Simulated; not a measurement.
# O8Cu2Pr4, PBE: a self-consistent calculation at fixed positions

Program: an electronic-structure code (development build), plane waves with its own PAW datasets. The cell is a slab in vacuum. It was generated, and needn't be a real material.

## Input

Lengths are in Å, energies in eV and positions fractional. Keys for the starting density, mixing and convergence are left out.

```yaml
crystal:
  lattice:
    - [6.648946, 0.0, 0.0]
    - [2.220414, -5.205083, 0.0]
    - [0.0, 0.0, 14.547138]
  atoms:
    - { symbol: O, position: [0.030562, 0.366484, 0.15399] }
    - { symbol: O, position: [0.973955, 0.903249, 0.326366] }
    - { symbol: O, position: [0.973627, 0.876168, 0.140978] }
    - { symbol: O, position: [0.983083, 0.362743, 0.319471] }
    - { symbol: O, position: [0.498827, 0.613091, 0.139945] }
    - { symbol: O, position: [0.482688, 0.161472, 0.35526] }
    - { symbol: O, position: [0.502305, 0.121497, 0.144639] }
    - { symbol: O, position: [0.457595, 0.638399, 0.336288] }
    - { symbol: Cu, position: [0.976486, 0.162231, 0.06707] }
    - { symbol: Cu, position: [0.020015, 0.62013, 0.230547] }
    - { symbol: Pr, position: [0.31765, 0.471223, 0.048358] }
    - { symbol: Pr, position: [0.22666, 0.98214, 0.236255] }
    - { symbol: Pr, position: [0.687895, 0.743673, 0.041575] }
    - { symbol: Pr, position: [0.642608, 0.283899, 0.248936] }
kpoints:
  mp_grid: { grid: [3, 4, 1], shift: [0.5, 0.5, 0.0] }
magnetization:
  spin_polarized: false
scf:
  occupations: { method: fermi_dirac }
  lower_state_search: "off"
hamiltonian:
  pseudopotentials: { kind: paw }
  xc: pbe
basis:
  ecutwfc: 420
```

## Result

- Free energy: -45528.0808 eV per cell, -3252.0058 eV per atom (its zero depends on the PAW datasets)
- Energy extrapolated to zero smearing: -45527.3830 eV per cell
- Valence electrons: 138
- k-points at the start of the run: 6
- Spin: not polarised

Electrons near each atom are the smooth valence density's integral over a sphere (radii in Å: O 0.95, Cu 1.40, Pr 1.40). The spheres may overlap, only waves up to 11 Å⁻¹ are summed, and the values aren't ionic charges.

| Atom | Electrons |
|---|---|
| O 1 | 5.71 |
| O 2 | 5.44 |
| O 3 | 5.65 |
| O 4 | 5.42 |
| O 5 | 5.73 |
| O 6 | 5.39 |
| O 7 | 5.66 |
| O 8 | 5.40 |
| Cu 9 | 18.87 |
| Cu 10 | 19.27 |
| Pr 11 | 10.53 |
| Pr 12 | 10.42 |
| Pr 13 | 10.45 |
| Pr 14 | 10.59 |

Long-wave Fourier components of the smooth valence density, as its integral over the cell times exp(-iG·r), in electrons:

| h k l | d, Å | Re | Im |
|---|---|---|---|
| 0 0 1 | 14.547 | 46.5 | -97.3 |
| 0 0 2 | 7.274 | -25.2 | -33.9 |
| 1 0 0 | 6.116 | 21.9 | -2.27 |
| 1 0 1 | 5.638 | 7.49 | -16.1 |
| 1 0 -1 | 5.638 | 15.4 | 20.1 |
| 0 1 0 | 5.205 | -5.25 | -5.52 |
| 1 1 0 | 5.064 | 5.91 | 2.14 |
| 0 1 1 | 4.901 | -3.63 | 0.63 |
| 0 1 -1 | 4.901 | 0.34 | -8.21 |
| 0 0 3 | 4.849 | 9.75 | -5.81 |
| 1 1 1 | 4.783 | 8.17 | -9.77 |
| 1 1 -1 | 4.783 | -3.30 | -2.90 |
| 1 0 2 | 4.681 | -9.90 | -7.59 |
| 1 0 -2 | 4.681 | -9.91 | 19.6 |

This state isn't known to be the ground state.
